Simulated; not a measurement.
# FeCl3Rb, r2SCAN: a self-consistent calculation at fixed positions

Program: an electronic-structure code (development build), plane waves with its own PAW datasets. The cell is a known structure type with other elements put in, at an estimated volume. It was generated, and needn't be a real material.

## Input

Lengths are in Å, energies in eV and positions fractional. Keys for the starting density, mixing and convergence are left out.

```yaml
crystal:
  lattice:
    - [5.03513142, 0.0, 0.0]
    - [0.0, 5.03513142, 0.0]
    - [0.0, 0.0, 5.03513142]
  atoms:
    - { symbol: Fe, position: [0.0, 0.0, 0.0], spin: 4.0 }
    - { symbol: Cl, position: [0.5, 0.0, 0.0] }
    - { symbol: Cl, position: [0.0, 0.5, 0.0] }
    - { symbol: Cl, position: [0.0, 0.0, 0.5] }
    - { symbol: Rb, position: [0.5, 0.5, 0.5] }
kpoints:
  mp_grid: { grid: [4, 4, 4], shift: [0.0, 0.0, 0.0] }
magnetization:
  spin_polarized: true
scf:
  occupations: { method: fermi_dirac }
hamiltonian:
  pseudopotentials: { kind: paw }
  xc: r2scan
basis:
  ecutwfc: 500
```

## Result

- Free energy: -11022.2567 eV per cell, -2204.4513 eV per atom (its zero depends on the PAW datasets)
- Energy extrapolated to zero smearing: -11022.2483 eV per cell
- Valence electrons: 46
- k-points at the start of the run: 36 (the crystal's symmetry wasn't imposed)
- Spin: collinear
- Total spin moment of the cell: about 4.0 μB

Electrons near each atom are the smooth valence density's integral over a sphere (radii in Å: Fe 1.40, Cl 1.28, Rb 1.40). The spheres may overlap, only waves up to 11 Å⁻¹ are summed, and the values aren't ionic charges. The spin moments are the program's own, from other spheres that don't overlap.

| Atom | Electrons | Spin moment, μB |
|---|---|---|
| Fe 1 | 14.92 | 3.61 |
| Cl 2 | 6.26 | 0.06 |
| Cl 3 | 6.26 | 0.08 |
| Cl 4 | 6.26 | 0.08 |
| Rb 5 | 7.44 | 0.00 |

Long-wave Fourier components of the smooth valence density, as its integral over the cell times exp(-iG·r), in electrons:

| h k l | d, Å | Re | Im |
|---|---|---|---|
| 0 0 1 | 5.035 | 12.8 | 0.00 |
| 0 1 0 | 5.035 | 12.8 | 0.00 |
| 1 0 0 | 5.035 | 12.7 | 0.00 |
| 0 1 1 | 3.560 | 12.8 | 0.00 |
| 0 1 -1 | 3.560 | 12.9 | 0.00 |
| 1 0 1 | 3.560 | 12.8 | 0.00 |
| 1 0 -1 | 3.560 | 12.8 | 0.00 |
| 1 1 0 | 3.560 | 12.8 | 0.00 |
| 1 -1 0 | 3.560 | 12.8 | 0.00 |
| 1 1 1 | 2.907 | -3.06 | 0.00 |
| 1 1 -1 | 2.907 | -2.98 | 0.00 |
| 1 -1 1 | 2.907 | -2.98 | 0.00 |
| 1 -1 -1 | 2.907 | -3.06 | 0.00 |
| 0 0 2 | 2.518 | 21.2 | 0.00 |

This state isn't known to be the ground state.
